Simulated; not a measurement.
# Nb2N2, PBEsol: a self-consistent calculation at fixed positions

Program: an electronic-structure code (development build), plane waves with its own PAW datasets. The cell is strained, with displaced atoms. It was generated, and needn't be a real material.

## Input

Lengths are in Å, energies in eV and positions fractional. Keys for the starting density, mixing and convergence are left out.

```yaml
crystal:
  lattice:
    - [-2.213059, 0.022708, 2.242595]
    - [2.209931, -0.026208, 2.239468]
    - [-0.048916, 4.456122, -0.003499]
  atoms:
    - { symbol: Nb, position: [0.039201, 0.023071, 0.542071], spin: 1, spin_axis: [0.81755, -0.43098, -0.38193] }
    - { symbol: Nb, position: [0.524512, 0.625552, 0.01304], spin: 1, spin_axis: [0.07724, -0.41612, 0.90603] }
    - { symbol: "N", position: [0.027873, 0.048899, 0.01267] }
    - { symbol: "N", position: [0.450435, 0.535887, 0.465838] }
kpoints:
  mp_grid: { grid: [6, 6, 4], shift: [0.0, 0.5, 0.5] }
magnetization:
  noncollinear: true
  spin_orbit: false
scf:
  occupations: { method: fermi_dirac }
hamiltonian:
  pseudopotentials: { kind: paw }
  xc: pbesol
basis:
  ecutwfc: 420
```

## Result

- Free energy: -9751.7356 eV per cell, -2437.9339 eV per atom (its zero depends on the PAW datasets)
- Energy extrapolated to zero smearing: -9751.7053 eV per cell
- Valence electrons: 36
- k-points at the start of the run: 72
- Spin: spinor wavefunctions, with every site's spin moment under 0.01 μB

Electrons near each atom are the smooth valence density's integral over a sphere (radii in Å: Nb 1.40, N 1.02). The spheres may overlap, only waves up to 11 Å⁻¹ are summed, and the values aren't ionic charges.

| Atom | Electrons |
|---|---|
| Nb 1 | 11.81 |
| Nb 2 | 11.84 |
| N 3 | 5.07 |
| N 4 | 5.06 |

Long-wave Fourier components of the smooth valence density, as its integral over the cell times exp(-iG·r), in electrons:

| h k l | d, Å | Re | Im |
|---|---|---|---|
| 0 0 1 | 4.455 | 0.39 | 0.48 |
| 1 0 0 | 3.150 | -0.02 | -2.37 |
| 0 1 0 | 3.146 | 1.99 | 3.81 |
| 0 1 -1 | 2.590 | -4.32 | 1.05 |
| 1 0 1 | 2.590 | -5.01 | 4.90 |
| 1 0 -1 | 2.555 | -5.25 | 0.31 |
| 0 1 1 | 2.550 | -3.03 | 5.38 |
| 1 1 0 | 2.241 | 11.6 | -6.37 |
| 0 0 2 | 2.228 | 12.9 | -2.37 |
| 1 -1 0 | 2.211 | 12.5 | 3.75 |
| 1 1 -1 | 2.003 | -1.42 | -2.88 |
| 1 1 1 | 2.001 | -1.22 | -2.67 |
| 1 -1 1 | 1.998 | 0.26 | 1.94 |
| 1 -1 -1 | 1.963 | -0.76 | 1.57 |

This state isn't known to be the ground state.
